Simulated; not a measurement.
# SnSe2, a composed functional: a self-consistent calculation at fixed positions

Program: an electronic-structure code (development build), plane waves with its own PAW datasets. The cell is a crystal's, with a point defect. It was generated, and needn't be a real material.

## Input

Lengths are in Å, energies in eV and positions fractional. Keys for the starting density, mixing and convergence are left out.

```yaml
crystal:
  lattice:
    - [2.114491, 3.46984, -0.032657]
    - [-2.051178, 3.433286, -0.033292]
    - [0.001034, -0.062076, 6.665639]
  atoms:
    - { symbol: Sn, position: [0.995448, 0.007974, 0.001655] }
    - { symbol: Se, position: [0.317924, 0.346979, 0.245212] }
    - { symbol: Se, position: [0.659454, 0.669285, 0.757378] }
kpoints:
  mp_grid: { grid: [3, 3, 2], shift: [0, 0, 0] }
magnetization:
  spin_polarized: false
scf:
  occupations: { method: fermi_dirac }
hamiltonian:
  pseudopotentials: { kind: paw }
  xc: { preset: r2scan0, exx: 0.09 }
basis:
  ecutwfc: 500
```

## Result

The hybrid ran on the mesh above. Its free energy and density were then corrected to a 5×5×3 mesh, by adding the change that an r2SCAN run showed between the two meshes.

- Free energy: -16995.1816 eV per cell, -5665.0605 eV per atom (its zero depends on the PAW datasets)
- Valence electrons: 46
- k-points at the start of the run: 10
- Spin: not polarised

Electrons near each atom are the smooth valence density's integral over a sphere (radii in Å: Sn 1.40, Se 1.40). The spheres may overlap, only waves up to 11 Å⁻¹ are summed, and the values aren't ionic charges.

| Atom | Electrons |
|---|---|
| Sn 1 | 11.93 |
| Se 2 | 14.85 |
| Se 3 | 14.85 |

Long-wave Fourier components of the smooth valence density, as its integral over the cell times exp(-iG·r), in electrons:

| h k l | d, Å | Re | Im |
|---|---|---|---|
| 0 0 1 | 6.665 | 13.2 | -0.13 |
| 1 0 0 | 3.595 | -2.26 | -0.55 |
| 0 1 0 | 3.538 | -3.56 | 0.19 |
| 1 1 0 | 3.451 | -2.69 | -0.42 |
| 0 0 2 | 3.332 | -14.2 | 0.19 |
| 1 0 -1 | 3.176 | 27.7 | 1.86 |
| 1 0 1 | 3.152 | -11.7 | -1.12 |
| 0 1 -1 | 3.138 | 26.8 | -1.13 |
| 0 1 1 | 3.112 | -11.0 | 0.65 |
| 1 1 -1 | 3.088 | -11.4 | -0.65 |
| 1 1 1 | 3.041 | 26.8 | -0.03 |
| 1 0 -2 | 2.455 | 16.9 | 1.22 |
| 0 1 -2 | 2.438 | 17.7 | -0.58 |
| 1 0 2 | 2.433 | 14.1 | 0.46 |

This state isn't known to be the ground state.
